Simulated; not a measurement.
# Cu4Bi2O6, a composed functional: a self-consistent calculation at fixed positions

Program: an electronic-structure code (development build), plane waves with its own PAW datasets. The cell is a known structure type with other elements put in, at an estimated volume. It was generated, and needn't be a real material.

## Input

Lengths are in Å, energies in eV and positions fractional. Keys for the starting density, mixing and convergence are left out.

```yaml
crystal:
  lattice:
    - [3.847105, 0.0, 0.0]
    - [0.0, 10.521213, 0.0]
    - [0.0, 0.0, 3.248537]
  atoms:
    - { symbol: Cu, position: [0.75, 0.0711, 0.2456] }
    - { symbol: Cu, position: [0.75, 0.4289, 0.2456] }
    - { symbol: Cu, position: [0.25, 0.9289, 0.7544] }
    - { symbol: Cu, position: [0.25, 0.5711, 0.7544] }
    - { symbol: Bi, position: [0.25, 0.25, 0.753] }
    - { symbol: Bi, position: [0.75, 0.75, 0.247] }
    - { symbol: O, position: [0.25, 0.0698, 0.24] }
    - { symbol: O, position: [0.25, 0.4302, 0.24] }
    - { symbol: O, position: [0.75, 0.9302, 0.76] }
    - { symbol: O, position: [0.75, 0.5698, 0.76] }
    - { symbol: O, position: [0.75, 0.25, 0.5095] }
    - { symbol: O, position: [0.25, 0.75, 0.4905] }
kpoints:
  mp_grid: { grid: [5, 2, 6], shift: [0.0, 0.0, 0.0] }
magnetization:
  spin_polarized: false
scf:
  occupations: { method: cold, width: 0.0138 }
  lower_state_search: "off"
hamiltonian:
  pseudopotentials: { kind: paw }
  xc: { exchange: { pbe: 0.81, rpbe: 0.19 }, correlation: pbesol }
basis:
  ecutwfc: 420
```

## Result

- Free energy: -54762.2721 eV per cell, -4563.5227 eV per atom (its zero depends on the PAW datasets)
- Energy extrapolated to zero smearing: -54762.2719 eV per cell
- Valence electrons: 142
- k-points at the start of the run: 24
- Spin: not polarised

Electrons near each atom are the smooth valence density's integral over a sphere (radii in Å: Cu 1.40, Bi 1.40, O 0.95). The spheres may overlap, only waves up to 11 Å⁻¹ are summed, and the values aren't ionic charges.

| Atom | Electrons |
|---|---|
| Cu 1 | 19.05 |
| Cu 2 | 19.05 |
| Cu 3 | 19.05 |
| Cu 4 | 19.05 |
| Bi 5 | 12.94 |
| Bi 6 | 12.94 |
| O 7 | 5.71 |
| O 8 | 5.71 |
| O 9 | 5.71 |
| O 10 | 5.71 |
| O 11 | 5.80 |
| O 12 | 5.80 |

Long-wave Fourier components of the smooth valence density, as its integral over the cell times exp(-iG·r), in electrons:

| h k l | d, Å | Re | Im |
|---|---|---|---|
| 0 2 0 | 5.261 | 22.8 | 0.00 |
| 1 1 0 | 3.613 | 9.95 | 0.00 |
| 1 -1 0 | 3.613 | -9.95 | 0.00 |
| 0 0 1 | 3.248 | -6.06 | 0.00 |
| 0 1 1 | 3.104 | -16.5 | 0.00 |
| 0 1 -1 | 3.104 | 16.5 | 0.00 |
| 0 2 1 | 2.764 | 9.68 | 0.00 |
| 0 2 -1 | 2.764 | 9.68 | 0.00 |
| 0 4 0 | 2.630 | 6.95 | 0.00 |
| 1 3 0 | 2.592 | 42.4 | 0.00 |
| 1 -3 0 | 2.592 | -42.4 | 0.00 |
| 1 0 1 | 2.482 | 49.5 | 0.00 |
| 1 0 -1 | 2.482 | -49.5 | 0.00 |
| 1 1 1 | 2.416 | -7.63 | 0.00 |

This state isn't known to be the ground state.
